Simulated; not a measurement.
# Au4B4Ca2, r2SCAN: a self-consistent calculation at fixed positions

Program: an electronic-structure code (development build), plane waves with its own PAW datasets. The cell is a known structure type with other elements put in, at an estimated volume. It was generated, and needn't be a real material.

## Input

Lengths are in Å, energies in eV and positions fractional. Keys for the starting density, mixing and convergence are left out.

```yaml
crystal:
  lattice:
    - [5.968952, 0.0, 0.0]
    - [0.0, 5.968952, 0.0]
    - [0.0, 0.0, 4.000256]
  atoms:
    - { symbol: Au, position: [0.1626, 0.6626, 0.5] }
    - { symbol: Au, position: [0.3374, 0.1626, 0.5] }
    - { symbol: Au, position: [0.8374, 0.3374, 0.5] }
    - { symbol: Au, position: [0.6626, 0.8374, 0.5] }
    - { symbol: B, position: [0.3622, 0.8622, 0.5] }
    - { symbol: B, position: [0.1378, 0.3622, 0.5] }
    - { symbol: B, position: [0.6378, 0.1378, 0.5] }
    - { symbol: B, position: [0.8622, 0.6378, 0.5] }
    - { symbol: Ca, position: [0.0, 0.0, 0.0] }
    - { symbol: Ca, position: [0.5, 0.5, 0.0] }
kpoints:
  mp_grid: { grid: [3, 3, 5], shift: [0.5, 0.5, 0.5] }
magnetization:
  spin_polarized: false
scf:
  occupations: { method: methfessel_paxton, width: 0.0154 }
  lower_state_search: "off"
hamiltonian:
  pseudopotentials: { kind: paw }
  xc: r2scan
basis:
  ecutwfc: 500
```

## Result

- Free energy: -56905.2702 eV per cell, -5690.5270 eV per atom (its zero depends on the PAW datasets)
- Energy extrapolated to zero smearing: -56905.2700 eV per cell
- Valence electrons: 108
- k-points at the start of the run: 9
- Spin: not polarised

Electrons near each atom are the smooth valence density's integral over a sphere (radii in Å: Au 1.40, B 1.15, Ca 1.40). The spheres may overlap, only waves up to 11 Å⁻¹ are summed, and the values aren't ionic charges.

| Atom | Electrons |
|---|---|
| Au 1 | 19.25 |
| Au 2 | 19.25 |
| Au 3 | 19.25 |
| Au 4 | 19.25 |
| B 5 | 5.06 |
| B 6 | 5.06 |
| B 7 | 5.06 |
| B 8 | 5.06 |
| Ca 9 | 8.58 |
| Ca 10 | 8.58 |

Long-wave Fourier components of the smooth valence density, as its integral over the cell times exp(-iG·r), in electrons:

| h k l | d, Å | Re | Im |
|---|---|---|---|
| 1 1 0 | 4.221 | -5.14 | 0.00 |
| 1 -1 0 | 4.221 | -5.14 | 0.00 |
| 0 0 1 | 4.000 | -51.0 | 0.00 |
| 0 2 0 | 2.985 | -11.0 | 0.00 |
| 2 0 0 | 2.985 | -11.0 | 0.00 |
| 1 1 1 | 2.903 | 25.3 | 0.00 |
| 1 1 -1 | 2.903 | 25.3 | 0.00 |
| 1 -1 1 | 2.903 | 25.3 | 0.00 |
| 1 -1 -1 | 2.903 | 25.3 | 0.00 |
| 1 2 0 | 2.669 | -28.0 | 0.00 |
| 1 -2 0 | 2.669 | 28.0 | 0.00 |
| 2 1 0 | 2.669 | 28.0 | 0.00 |
| 2 -1 0 | 2.669 | -28.0 | 0.00 |
| 0 2 1 | 2.392 | 26.3 | 0.00 |

This state isn't known to be the ground state.
